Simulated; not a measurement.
# O2Sb4Ba4Ag4, PBEsol: a self-consistent calculation at fixed positions

Program: an electronic-structure code (development build), plane waves with its own PAW datasets. The cell is a known structure type with other elements put in, at an estimated volume, with no exact symmetry. It was generated, and needn't be a real material.

## Input

Lengths are in Å, energies in eV and positions fractional. Keys for the starting density, mixing and convergence are left out.

```yaml
crystal:
  lattice:
    - [5.03299033, 0.11494709, 0.14627373]
    - [-2.41694743, 4.05600716, -0.10470272]
    - [0.62236285, -0.15508172, 20.1360837]
  atoms:
    - { symbol: O, position: [0.371016, 0.684374, 0.746386] }
    - { symbol: O, position: [0.652765, 0.327977, 0.242699] }
    - { symbol: Sb, position: [0.310535, 0.674934, 0.385908] }
    - { symbol: Sb, position: [0.693951, 0.353254, 0.878664] }
    - { symbol: Sb, position: [0.315135, 0.62907, 0.109343] }
    - { symbol: Sb, position: [0.642072, 0.348124, 0.612191] }
    - { symbol: Ba, position: [0.993958, 0.939029, 0.240098] }
    - { symbol: Ba, position: [0.971456, 0.93344, 0.76064] }
    - { symbol: Ba, position: [0.956316, 0.000731, 0.003884] }
    - { symbol: Ba, position: [0.990662, 0.926043, 0.5145] }
    - { symbol: Ag, position: [0.360972, 0.692815, 0.641757] }
    - { symbol: Ag, position: [0.660637, 0.345287, 0.147896] }
    - { symbol: Ag, position: [0.375872, 0.734347, 0.846573] }
    - { symbol: Ag, position: [0.612479, 0.281393, 0.35488] }
kpoints:
  mp_grid: { grid: [4, 5, 1], shift: [0.0, 0.0, 0.5] }
magnetization:
  spin_polarized: false
scf:
  occupations: { method: gaussian, width: 0.0141 }
  lower_state_search: "off"
hamiltonian:
  pseudopotentials: { kind: paw }
  xc: pbesol
basis:
  ecutwfc: 420
```

## Result

- Free energy: -80297.8414 eV per cell, -5735.5601 eV per atom (its zero depends on the PAW datasets)
- Energy extrapolated to zero smearing: -80297.8406 eV per cell
- Valence electrons: 188
- k-points at the start of the run: 11
- Spin: not polarised

Electrons near each atom are the smooth valence density's integral over a sphere (radii in Å: O 0.95, Sb 1.40, Ba 1.40, Ag 1.40). The spheres may overlap, only waves up to 11 Å⁻¹ are summed, and the values aren't ionic charges.

| Atom | Electrons |
|---|---|
| O 1 | 5.58 |
| O 2 | 5.61 |
| Sb 3 | 13.07 |
| Sb 4 | 13.12 |
| Sb 5 | 13.11 |
| Sb 6 | 13.16 |
| Ba 7 | 7.37 |
| Ba 8 | 7.37 |
| Ba 9 | 7.33 |
| Ba 10 | 7.36 |
| Ag 11 | 18.11 |
| Ag 12 | 18.29 |
| Ag 13 | 18.21 |
| Ag 14 | 18.03 |

Long-wave Fourier components of the smooth valence density, as its integral over the cell times exp(-iG·r), in electrons:

| h k l | d, Å | Re | Im |
|---|---|---|---|
| 0 0 1 | 20.107 | -0.23 | 1.48 |
| 0 0 2 | 10.054 | -24.1 | -3.05 |
| 0 0 3 | 6.702 | -5.63 | -0.67 |
| 0 0 4 | 5.027 | -65.6 | -8.71 |
| 1 0 0 | 4.379 | -45.2 | 2.58 |
| 1 0 1 | 4.318 | 22.1 | 2.47 |
| 1 0 -1 | 4.241 | -12.1 | 8.15 |
| 1 -1 0 | 4.197 | -35.1 | -7.33 |
| 1 -1 1 | 4.158 | -24.7 | 3.64 |
| 0 1 0 | 4.110 | -28.6 | 8.63 |
| 1 0 2 | 4.080 | 14.4 | -2.80 |
| 1 -1 -1 | 4.061 | 26.8 | 4.90 |
| 0 1 -1 | 4.040 | 29.4 | -5.56 |
| 0 0 5 | 4.021 | 12.1 | -0.91 |

This state isn't known to be the ground state.
